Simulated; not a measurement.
# Be2K2F8Pb, BLYP: a self-consistent calculation at fixed positions

Program: an electronic-structure code (development build), plane waves with its own PAW datasets. The cell is strained, with displaced atoms. It was generated, and needn't be a real material.

## Input

Lengths are in Å, energies in eV and positions fractional. Keys for the starting density, mixing and convergence are left out.

```yaml
crystal:
  lattice:
    - [5.521267, -0.004227, -0.001324]
    - [-2.764294, 4.787119, -0.000158]
    - [-2.763512, 1.595926, 6.911589]
  atoms:
    - { symbol: Be, position: [0.390055, 0.589663, 0.199467] }
    - { symbol: Be, position: [0.597669, 0.408432, 0.790474] }
    - { symbol: K, position: [0.201362, 0.793037, 0.621578] }
    - { symbol: K, position: [0.793854, 0.203038, 0.393128] }
    - { symbol: F, position: [0.337623, 0.676697, 0.003265] }
    - { symbol: F, position: [0.660846, 0.313537, 0.027273] }
    - { symbol: Pb, position: [0.008931, 0.009215, 0.987633] }
    - { symbol: F, position: [0.283133, 0.740163, 0.287004] }
    - { symbol: F, position: [0.289033, 0.272333, 0.275708] }
    - { symbol: F, position: [0.742501, 0.728031, 0.29452] }
    - { symbol: F, position: [0.730223, 0.25757, 0.702485] }
    - { symbol: F, position: [0.262615, 0.267665, 0.713488] }
    - { symbol: F, position: [0.7425, 0.738116, 0.706191] }
kpoints:
  mp_grid: { grid: [4, 4, 3], shift: [0.0, 0.5, 0.0] }
magnetization:
  spin_polarized: false
scf:
  occupations: { method: fermi_dirac }
  lower_state_search: "off"
hamiltonian:
  pseudopotentials: { kind: paw }
  xc: blyp
basis:
  ecutwfc: 420
```

## Result

- Free energy: -21711.1213 eV per cell, -1670.0863 eV per atom (its zero depends on the PAW datasets)
- Energy extrapolated to zero smearing: -21711.1213 eV per cell
- Valence electrons: 92
- k-points at the start of the run: 24
- Spin: not polarised

Electrons near each atom are the smooth valence density's integral over a sphere (radii in Å: Be 1.31, K 1.40, F 0.96, Pb 1.40). The spheres may overlap, only waves up to 11 Å⁻¹ are summed, and the values aren't ionic charges.

| Atom | Electrons |
|---|---|
| Be 1 | 6.55 |
| Be 2 | 4.55 |
| K 3 | 7.84 |
| K 4 | 7.85 |
| F 5 | 6.83 |
| F 6 | 6.72 |
| Pb 7 | 11.65 |
| F 8 | 6.74 |
| F 9 | 6.77 |
| F 10 | 6.73 |
| F 11 | 6.72 |
| F 12 | 6.76 |
| F 13 | 6.76 |

Long-wave Fourier components of the smooth valence density, as its integral over the cell times exp(-iG·r), in electrons:

| h k l | d, Å | Re | Im |
|---|---|---|---|
| 0 0 1 | 6.911 | 4.48 | -0.16 |
| 1 -1 -1 | 4.663 | 1.82 | -0.74 |
| 0 1 0 | 4.663 | 3.22 | -0.65 |
| 1 0 0 | 4.657 | 0.84 | -0.28 |
| 1 -1 0 | 4.345 | 5.35 | -0.40 |
| 0 1 1 | 4.344 | 6.20 | 1.07 |
| 1 0 -1 | 4.341 | 4.89 | -5.80 |
| 1 -1 -2 | 3.517 | -2.95 | -1.22 |
| 0 1 -1 | 3.517 | -2.36 | -2.59 |
| 1 0 1 | 3.513 | -3.47 | 0.54 |
| 0 0 2 | 3.456 | -10.9 | -2.49 |
| 1 -1 1 | 3.134 | 11.1 | 1.18 |
| 0 1 2 | 3.133 | 9.34 | 1.23 |
| 1 0 -2 | 3.133 | 10.6 | -0.65 |

This state isn't known to be the ground state.
